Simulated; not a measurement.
# Mo2P2F10, r2SCAN: a self-consistent calculation at fixed positions

Program: an electronic-structure code (development build), plane waves with its own PAW datasets. The cell is a known structure type with other elements put in, then strained and with its atoms displaced. It was generated, and needn't be a real material.

## Input

Lengths are in Å, energies in eV and positions fractional. Keys for the starting density, mixing and convergence are left out.

```yaml
crystal:
  lattice:
    - [4.016352, 3.955725, 0.034311]
    - [4.035049, -3.974918, -0.037101]
    - [3.764858, -0.072471, -6.999592]
  atoms:
    - { symbol: Mo, position: [0.713705, 0.265745, 0.488624] }
    - { symbol: Mo, position: [0.242775, 0.723154, 0.02702] }
    - { symbol: P, position: [0.848764, 0.651153, 0.773015] }
    - { symbol: P, position: [0.614675, 0.852373, 0.274743] }
    - { symbol: F, position: [0.049854, 0.402593, 0.275524] }
    - { symbol: F, position: [0.41684, 0.082498, 0.75296] }
    - { symbol: F, position: [0.890209, 0.882052, 0.577972] }
    - { symbol: F, position: [0.880691, 0.92403, 0.078176] }
    - { symbol: F, position: [0.102817, 0.536426, 0.87986] }
    - { symbol: F, position: [0.559158, 0.090746, 0.358746] }
    - { symbol: F, position: [0.800737, 0.375143, 0.723938] }
    - { symbol: F, position: [0.344713, 0.79053, 0.236746] }
    - { symbol: F, position: [0.537611, 0.57168, 0.959963] }
    - { symbol: F, position: [0.538647, 0.554205, 0.465075] }
kpoints:
  mp_grid: { grid: [4, 4, 3], shift: [0.5, 0.5, 0.5] }
magnetization:
  spin_polarized: false
scf:
  occupations: { method: methfessel_paxton, width: 0.0142 }
  lower_state_search: "off"
hamiltonian:
  pseudopotentials: { kind: paw }
  xc: r2scan
total_charge: 1
basis:
  ecutwfc: 500
```

## Result

- Free energy: -19545.3127 eV per cell, -1396.0938 eV per atom (its zero depends on the PAW datasets)
- Energy extrapolated to zero smearing: -19545.3127 eV per cell
- Valence electrons: 107
- k-points at the start of the run: 24
- Spin: not polarised

Electrons near each atom are the smooth valence density's integral over a sphere (radii in Å: Mo 1.40, P 1.39, F 0.96). The spheres may overlap, only waves up to 11 Å⁻¹ are summed, and the values aren't ionic charges.

| Atom | Electrons |
|---|---|
| Mo 1 | 12.73 |
| Mo 2 | 12.62 |
| P 3 | 6.18 |
| P 4 | 6.63 |
| F 5 | 6.72 |
| F 6 | 6.68 |
| F 7 | 6.83 |
| F 8 | 6.77 |
| F 9 | 6.72 |
| F 10 | 6.83 |
| F 11 | 6.71 |
| F 12 | 6.80 |
| F 13 | 6.84 |
| F 14 | 6.86 |

Long-wave Fourier components of the smooth valence density, as its integral over the cell times exp(-iG·r), in electrons:

| h k l | d, Å | Re | Im |
|---|---|---|---|
| 0 0 1 | 6.997 | -0.95 | -3.13 |
| 1 0 0 | 5.297 | -7.18 | 9.95 |
| 0 1 0 | 5.274 | -7.78 | 9.92 |
| 0 1 1 | 5.226 | 0.42 | 18.5 |
| 1 0 1 | 5.157 | 2.32 | -20.5 |
| 1 1 1 | 4.023 | 0.17 | -3.12 |
| 1 -1 0 | 3.965 | -22.9 | 1.63 |
| 1 0 -1 | 3.663 | 14.3 | -27.2 |
| 0 1 -1 | 3.624 | -11.6 | 27.7 |
| 0 1 2 | 3.578 | 2.93 | -4.32 |
| 1 1 0 | 3.545 | 13.2 | 4.94 |
| 1 0 2 | 3.526 | -0.77 | -4.40 |
| 0 0 2 | 3.499 | 6.32 | 6.14 |
| 1 -1 -1 | 3.477 | -16.0 | 3.44 |

This state isn't known to be the ground state.
